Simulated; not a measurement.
# CdSn, a composed functional: a self-consistent calculation at fixed positions

Program: an electronic-structure code (development build), plane waves with its own PAW datasets. The cell is a known structure type with other elements put in, at an estimated volume. It was generated, and needn't be a real material.

## Input

Lengths are in Å, energies in eV and positions fractional. Keys for the starting density, mixing and convergence are left out.

```yaml
crystal:
  lattice:
    - [1.899799, 3.290543, 0.0]
    - [-1.899799, 3.290543, 0.0]
    - [0.0, 0.0, 3.714277]
  atoms:
    - { symbol: Cd, position: [0.0, 0.0, 0.0] }
    - { symbol: Sn, position: [0.6667, 0.6666, 0.5] }
kpoints:
  mp_grid: { grid: [3, 3, 3], shift: [0, 0, 0] }
magnetization:
  spin_polarized: false
scf:
  occupations: { method: fermi_dirac }
hamiltonian:
  pseudopotentials: { kind: paw }
  xc:
    exchange: pbe
    correlation: pbe
    exx: { coeff: 0.22, omega: 0.112 }
basis:
  ecutwfc: 420
```

## Result

The hybrid ran on the mesh above. Its free energy and density were then corrected to a 6×6×5 mesh, by adding the change that a PBE run showed between the two meshes.

- Free energy: -14284.9402 eV per cell, -7142.4701 eV per atom (its zero depends on the PAW datasets)
- Valence electrons: 34
- k-points at the start of the run: 8
- Spin: not polarised

Electrons near each atom are the smooth valence density's integral over a sphere (radii in Å: Cd 1.40, Sn 1.40). The spheres may overlap, only waves up to 11 Å⁻¹ are summed, and the values aren't ionic charges.

| Atom | Electrons |
|---|---|
| Cd 1 | 18.86 |
| Sn 2 | 12.29 |

Long-wave Fourier components of the smooth valence density, as its integral over the cell times exp(-iG·r), in electrons:

| h k l | d, Å | Re | Im |
|---|---|---|---|
| 0 0 1 | 3.714 | 5.63 | 0.00 |
| 0 1 0 | 3.291 | 9.85 | 7.58 |
| 1 1 0 | 3.291 | 9.85 | -7.58 |
| 1 0 0 | 3.291 | 9.85 | 7.58 |
| 0 1 1 | 2.463 | 14.9 | -5.80 |
| 0 1 -1 | 2.463 | 14.9 | -5.80 |
| 1 0 1 | 2.463 | 14.9 | -5.80 |
| 1 0 -1 | 2.463 | 14.9 | -5.80 |
| 1 1 1 | 2.463 | 14.9 | 5.80 |
| 1 1 -1 | 2.463 | 14.9 | 5.80 |
| 1 2 0 | 1.900 | 13.5 | 0.00 |
| 1 -1 0 | 1.900 | 13.5 | 0.00 |
| 2 1 0 | 1.900 | 13.5 | 0.00 |
| 0 0 2 | 1.857 | 13.1 | 0.00 |

This state isn't known to be the ground state.
